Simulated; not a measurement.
# Ni2KNb, a composed functional: a self-consistent calculation at fixed positions

Program: an electronic-structure code (development build), plane waves with its own PAW datasets. The cell is a known structure type with other elements put in, then strained and with its atoms displaced. It was generated, and needn't be a real material.

## Input

Lengths are in Å, energies in eV and positions fractional. Keys for the starting density, mixing and convergence are left out.

```yaml
crystal:
  lattice:
    - [-0.053986, 3.257847, 3.252332]
    - [3.223961, -0.009077, 3.207424]
    - [3.237987, 3.226965, -0.023104]
  atoms:
    - { symbol: Ni, position: [0.198211, 0.22613, 0.356843], spin: 2.0 }
    - { symbol: Ni, position: [0.787765, 0.706896, 0.732255], spin: -2.0 }
    - { symbol: K, position: [0.034384, 0.999547, 0.038399], spin: 0.0 }
    - { symbol: Nb, position: [0.418919, 0.536806, 0.503281], spin: 1.0 }
kpoints:
  mp_grid: { grid: [5, 5, 5], shift: [0, 0, 0] }
magnetization:
  spin_polarized: true
scf:
  occupations: { method: fermi_dirac }
hamiltonian:
  pseudopotentials: { kind: paw }
  xc: { exchange: pbesol, correlation: pbesol, exx: { coeff: 0.279 } }
basis:
  ecutwfc: 420
```

## Result

- Free energy: -17662.0007 eV per cell, -4415.5002 eV per atom (its zero depends on the PAW datasets)
- Energy extrapolated to zero smearing: -17661.9944 eV per cell
- Valence electrons: 58
- k-points at the start of the run: 63
- Spin: collinear
- Total spin moment of the cell: about 0.5 μB

Electrons near each atom are the smooth valence density's integral over a sphere (radii in Å: Ni 1.38, K 1.40, Nb 1.40). The spheres may overlap, only waves up to 11 Å⁻¹ are summed, and the values aren't ionic charges. The spin moments are the program's own, from other spheres that don't overlap.

| Atom | Electrons | Spin moment, μB |
|---|---|---|
| Ni 1 | 17.54 | 0.78 |
| Ni 2 | 17.53 | 0.85 |
| K 3 | 8.28 | -0.04 |
| Nb 4 | 11.22 | -0.49 |

Long-wave Fourier components of the smooth valence density, as its integral over the cell times exp(-iG·r), in electrons:

| h k l | d, Å | Re | Im |
|---|---|---|---|
| 1 0 0 | 3.801 | 6.98 | -5.03 |
| 0 0 1 | 3.753 | -13.5 | 1.86 |
| 0 1 0 | 3.732 | -3.80 | 1.55 |
| 1 1 1 | 3.718 | 2.50 | -4.80 |
| 0 1 1 | 3.257 | -13.1 | -1.35 |
| 1 0 1 | 3.247 | -16.0 | 7.74 |
| 1 1 0 | 3.241 | -14.5 | -6.03 |
| 1 0 -1 | 2.322 | 25.3 | 8.31 |
| 1 -1 0 | 2.314 | 28.8 | -1.26 |
| 2 1 1 | 2.301 | 29.4 | 1.38 |
| 0 1 -1 | 2.286 | 27.5 | 10.2 |
| 1 1 2 | 2.286 | 26.1 | -7.12 |
| 1 2 1 | 2.274 | 30.0 | 2.68 |
| 1 -1 -1 | 1.982 | -13.6 | -3.97 |

This state isn't known to be the ground state.
